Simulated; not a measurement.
# Zr4S4, CAM-B3LYP: a self-consistent calculation at fixed positions

Program: an electronic-structure code (development build), plane waves with its own PAW datasets. The cell is a known structure type with other elements put in, then strained and with its atoms displaced. It was generated, and needn't be a real material.

## Input

Lengths are in Å, energies in eV and positions fractional. Keys for the starting density, mixing and convergence are left out.

```yaml
crystal:
  lattice:
    - [-3.636733, 3.508469, 3.163496]
    - [3.599498, -3.507727, 3.119804]
    - [3.563718, 3.434712, -3.162642]
  atoms:
    - { symbol: Zr, position: [0.261052, 0.268289, 0.969263] }
    - { symbol: Zr, position: [0.761266, 0.755044, 0.032963] }
    - { symbol: Zr, position: [0.773701, 0.24247, 0.500053] }
    - { symbol: Zr, position: [0.279659, 0.768899, 0.502239] }
    - { symbol: S, position: [0.700754, 0.200616, 0.892142] }
    - { symbol: S, position: [0.195353, 0.327923, 0.505468] }
    - { symbol: S, position: [0.322224, 0.832356, 0.152879] }
    - { symbol: S, position: [0.835323, 0.700015, 0.535774] }
kpoints:
  mp_grid: { grid: [3, 2, 2], shift: [0, 0, 0] }
magnetization:
  spin_polarized: false
scf:
  occupations: { method: fermi_dirac }
hamiltonian:
  pseudopotentials: { kind: paw }
  xc: cam_b3lyp
total_charge: 2
basis:
  ecutwfc: 420
```

## Result

The hybrid ran on the mesh above. Its free energy and density were then corrected to a 4×4×4 mesh, by adding the change that a BLYP run showed between the two meshes.

- Free energy: -20456.1401 eV per cell, -2557.0175 eV per atom (its zero depends on the PAW datasets)
- Valence electrons: 70
- k-points at the start of the run: 8
- Spin: not polarised

Electrons near each atom are the smooth valence density's integral over a sphere (radii in Å: Zr 1.40, S 1.32). The spheres may overlap, only waves up to 11 Å⁻¹ are summed, and the values aren't ionic charges.

| Atom | Electrons |
|---|---|
| Zr 1 | 9.68 |
| Zr 2 | 9.67 |
| Zr 3 | 10.20 |
| Zr 4 | 10.22 |
| S 5 | 5.45 |
| S 6 | 5.56 |
| S 7 | 5.63 |
| S 8 | 5.40 |

Long-wave Fourier components of the smooth valence density, as its integral over the cell times exp(-iG·r), in electrons:

| h k l | d, Å | Re | Im |
|---|---|---|---|
| 1 -1 0 | 5.037 | -2.96 | 2.13 |
| 0 0 1 | 4.934 | -3.25 | 0.32 |
| 1 0 -1 | 4.751 | -2.56 | 0.35 |
| 0 1 0 | 4.695 | 0.81 | -0.10 |
| 1 0 0 | 4.659 | 0.16 | -0.08 |
| 0 1 -1 | 4.658 | -4.82 | 0.41 |
| 1 -1 -1 | 3.581 | 18.6 | -3.01 |
| 1 -1 1 | 3.471 | 18.4 | -0.86 |
| 1 1 -1 | 3.142 | -12.2 | 3.54 |
| 2 -1 -1 | 2.871 | -8.17 | -0.43 |
| 1 -2 0 | 2.846 | -9.57 | -0.56 |
| 1 0 -2 | 2.832 | 1.32 | 1.44 |
| 2 -1 0 | 2.821 | 6.26 | -0.31 |
| 1 -2 1 | 2.809 | 5.00 | -0.58 |

This state isn't known to be the ground state.
